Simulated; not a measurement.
# HgO2Rb2, PBEsol: a self-consistent calculation at fixed positions

Program: an electronic-structure code (development build), plane waves with its own PAW datasets. The cell is strained, with displaced atoms. It was generated, and needn't be a real material.

## Input

Lengths are in Å, energies in eV and positions fractional. Keys for the starting density, mixing and convergence are left out.

```yaml
crystal:
  lattice:
    - [0.001303, 4.205349, 0.002568]
    - [4.211056, 0.001303, -0.000346]
    - [2.106774, 2.098909, -7.22895]
  atoms:
    - { symbol: Hg, position: [0.988427, 0.973856, 0.991741] }
    - { symbol: O, position: [0.119674, 0.139914, 0.728446] }
    - { symbol: O, position: [0.853395, 0.845116, 0.269624] }
    - { symbol: Rb, position: [0.309266, 0.322389, 0.327259] }
    - { symbol: Rb, position: [0.653805, 0.651844, 0.661382] }
kpoints:
  mp_grid: { grid: [5, 5, 3], shift: [0.5, 0.0, 0.5] }
magnetization:
  spin_polarized: false
scf:
  occupations: { method: fermi_dirac }
  lower_state_search: "off"
hamiltonian:
  pseudopotentials: { kind: paw }
  xc: pbesol
basis:
  ecutwfc: 420
```

## Result

- Free energy: -21223.8203 eV per cell, -4244.7641 eV per atom (its zero depends on the PAW datasets)
- Energy extrapolated to zero smearing: -21223.8202 eV per cell
- Valence electrons: 50
- k-points at the start of the run: 38
- Spin: not polarised

Electrons near each atom are the smooth valence density's integral over a sphere (radii in Å: Hg 1.40, O 0.95, Rb 1.40). The spheres may overlap, only waves up to 11 Å⁻¹ are summed, and the values aren't ionic charges.

| Atom | Electrons |
|---|---|
| Hg 1 | 18.92 |
| O 2 | 5.59 |
| O 3 | 5.53 |
| Rb 4 | 7.47 |
| Rb 5 | 7.47 |

Long-wave Fourier components of the smooth valence density, as the integral over the cell of the density times exp(-iG·r), in electrons:

| h k l | d, Å | Re | Im |
|---|---|---|---|
| 0 0 1 | 7.230 | 9.04 | 0.63 |
| 0 1 1 | 4.043 | 16.8 | 3.00 |
| 0 1 0 | 4.043 | 15.5 | 2.32 |
| 1 0 0 | 4.039 | 16.9 | 1.09 |
| 1 0 1 | 4.037 | 15.9 | 1.59 |
| 0 0 2 | 3.615 | -1.03 | 0.97 |
| 0 1 2 | 3.171 | 14.0 | 4.36 |
| 0 1 -1 | 3.171 | 13.7 | 1.54 |
| 1 0 -1 | 3.171 | 14.2 | 0.39 |
| 1 0 2 | 3.167 | 13.7 | 3.17 |
| 1 1 1 | 2.977 | 28.7 | 6.65 |
| 1 -1 0 | 2.975 | 29.4 | -0.51 |
| 1 1 0 | 2.753 | 5.75 | 1.72 |
| 1 -1 -1 | 2.752 | 7.00 | -1.66 |

This state isn't known to be the ground state.
